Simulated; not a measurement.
# SrN2, r2SCAN: a self-consistent calculation at fixed positions

Program: an electronic-structure code (development build), plane waves with its own PAW datasets. The cell is strained, with displaced atoms. It was generated, and needn't be a real material.

## Input

Lengths are in Å, energies in eV and positions fractional. Keys for the starting density, mixing and convergence are left out.

```yaml
crystal:
  lattice:
    - [0.009534, 3.722768, 0.041899]
    - [3.89081, 0.009534, 0.053254]
    - [1.906286, 1.831623, -3.074287]
  atoms:
    - { symbol: Sr, position: [0.019941, 0.980465, 0.992468] }
    - { symbol: "N", position: [0.386002, 0.429636, 0.211294] }
    - { symbol: "N", position: [0.580045, 0.613052, 0.790763] }
kpoints:
  mp_grid: { grid: [6, 5, 6], shift: [0.5, 0.5, 0.5] }
magnetization:
  spin_polarized: false
scf:
  occupations: { method: fermi_dirac, width: 0.0453 }
  lower_state_search: "off"
hamiltonian:
  pseudopotentials: { kind: paw }
  xc: r2scan
basis:
  ecutwfc: 500
```

## Result

- Free energy: -4326.2955 eV per cell, -1442.0985 eV per atom (its zero depends on the PAW datasets)
- Energy extrapolated to zero smearing: -4326.2900 eV per cell
- Valence electrons: 20
- k-points at the start of the run: 90
- Spin: not polarised

Electrons near each atom are the smooth valence density's integral over a sphere (radii in Å: Sr 1.40, N 1.02). The spheres may overlap, only waves up to 11 Å⁻¹ are summed, and the values aren't ionic charges.

| Atom | Electrons |
|---|---|
| Sr 1 | 8.15 |
| N 2 | 5.17 |
| N 3 | 5.17 |

Long-wave Fourier components of the smooth valence density, as the integral over the cell of the density times exp(-iG·r), in electrons:

| h k l | d, Å | Re | Im |
|---|---|---|---|
| 0 1 0 | 3.343 | -0.79 | 1.46 |
| 0 1 1 | 3.261 | -0.08 | 1.61 |
| 1 0 0 | 3.228 | -0.69 | -1.25 |
| 1 0 1 | 3.166 | -0.24 | -0.92 |
| 0 0 1 | 3.120 | 6.19 | 0.22 |
| 1 1 1 | 2.695 | 10.1 | -0.03 |
| 1 -1 0 | 2.683 | 9.80 | 0.46 |
| 1 1 0 | 2.076 | 4.06 | -0.05 |
| 1 -1 1 | 2.038 | 3.42 | -0.24 |
| 1 -1 -1 | 2.031 | 3.07 | -0.51 |
| 1 1 2 | 2.005 | 2.67 | 0.20 |
| 0 2 1 | 1.945 | 5.59 | -0.40 |
| 2 0 1 | 1.861 | 5.19 | 0.34 |
| 0 1 -1 | 1.856 | 3.17 | -0.02 |

This state isn't known to be the ground state.
